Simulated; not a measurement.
# Tb10Tl6, r2SCAN: a self-consistent calculation at fixed positions

Program: an electronic-structure code (development build), plane waves with its own PAW datasets. The cell matches entry 1527378 of the Crystallography Open Database, at 1.021 times its volume per atom.

## Input

Lengths are in Å, energies in eV and positions fractional. Keys for the starting density, mixing and convergence are left out.

```yaml
crystal:
  lattice:
    - [9.04150451, 0.0, 0.0]
    - [-4.52075225, 7.83017654, 0.0]
    - [0.0, 0.0, 6.64265579]
  atoms:
    - { symbol: Tb, position: [0.3333, 0.6667, 0.0] }
    - { symbol: Tb, position: [0.6666, 0.3333, 0.5] }
    - { symbol: Tb, position: [0.6667, 0.3333, 0.0] }
    - { symbol: Tb, position: [0.3334, 0.6667, 0.5] }
    - { symbol: Tb, position: [0.24, 0.0, 0.25] }
    - { symbol: Tb, position: [0.24, 0.24, 0.75] }
    - { symbol: Tb, position: [0.0, 0.24, 0.25] }
    - { symbol: Tb, position: [0.76, 0.0, 0.75] }
    - { symbol: Tb, position: [0.76, 0.76, 0.25] }
    - { symbol: Tb, position: [0.0, 0.76, 0.75] }
    - { symbol: Tl, position: [0.6, 0.0, 0.25] }
    - { symbol: Tl, position: [0.6, 0.6, 0.75] }
    - { symbol: Tl, position: [0.0, 0.6, 0.25] }
    - { symbol: Tl, position: [0.4, 0.0, 0.75] }
    - { symbol: Tl, position: [0.4, 0.4, 0.25] }
    - { symbol: Tl, position: [0.0, 0.4, 0.75] }
kpoints:
  mp_grid: { grid: [3, 3, 3], shift: [0.0, 0.0, 0.5] }
magnetization:
  spin_polarized: false
scf:
  occupations: { method: gaussian, width: 0.0789 }
hamiltonian:
  pseudopotentials: { kind: paw }
  xc: r2scan
basis:
  ecutwfc: 500
```

## Result

- Free energy: -168270.4572 eV per cell, -10516.9036 eV per atom (its zero depends on the PAW datasets)
- Energy extrapolated to zero smearing: -168270.3928 eV per cell
- Valence electrons: 268
- k-points at the start of the run: 14 (the crystal's symmetry wasn't imposed)
- Spin: not polarised

Electrons near each atom are the smooth valence density's integral over a sphere (radii in Å: Tb 1.40, Tl 1.40). The spheres may overlap, only waves up to 11 Å⁻¹ are summed, and the values aren't ionic charges.

| Atom | Electrons |
|---|---|
| Tb 1 | 16.79 |
| Tb 2 | 16.79 |
| Tb 3 | 16.79 |
| Tb 4 | 16.79 |
| Tb 5 | 16.71 |
| Tb 6 | 16.71 |
| Tb 7 | 16.71 |
| Tb 8 | 16.71 |
| Tb 9 | 16.71 |
| Tb 10 | 16.71 |
| Tl 11 | 11.51 |
| Tl 12 | 11.51 |
| Tl 13 | 11.51 |
| Tl 14 | 11.51 |
| Tl 15 | 11.51 |
| Tl 16 | 11.51 |

Long-wave Fourier components of the smooth valence density, as its integral over the cell times exp(-iG·r), in electrons:

| h k l | d, Å | Re | Im |
|---|---|---|---|
| 0 1 0 | 7.830 | -10.2 | 0.00 |
| 1 0 0 | 7.830 | -10.2 | 0.00 |
| 1 -1 0 | 7.830 | -10.2 | 0.00 |
| 1 1 0 | 4.521 | 8.24 | 0.00 |
| 1 -2 0 | 4.521 | 8.24 | 0.00 |
| 2 -1 0 | 4.521 | 8.24 | 0.00 |
| 0 2 0 | 3.915 | -25.8 | 0.00 |
| 2 0 0 | 3.915 | -25.8 | 0.00 |
| 2 -2 0 | 3.915 | -25.8 | 0.00 |
| 1 1 1 | 3.737 | -13.6 | 0.00 |
| 1 1 -1 | 3.737 | 13.6 | 0.00 |
| 1 -2 1 | 3.737 | -13.6 | 0.00 |
| 1 -2 -1 | 3.737 | 13.6 | 0.00 |
| 2 -1 1 | 3.737 | 13.6 | 0.00 |

This state isn't known to be the ground state.
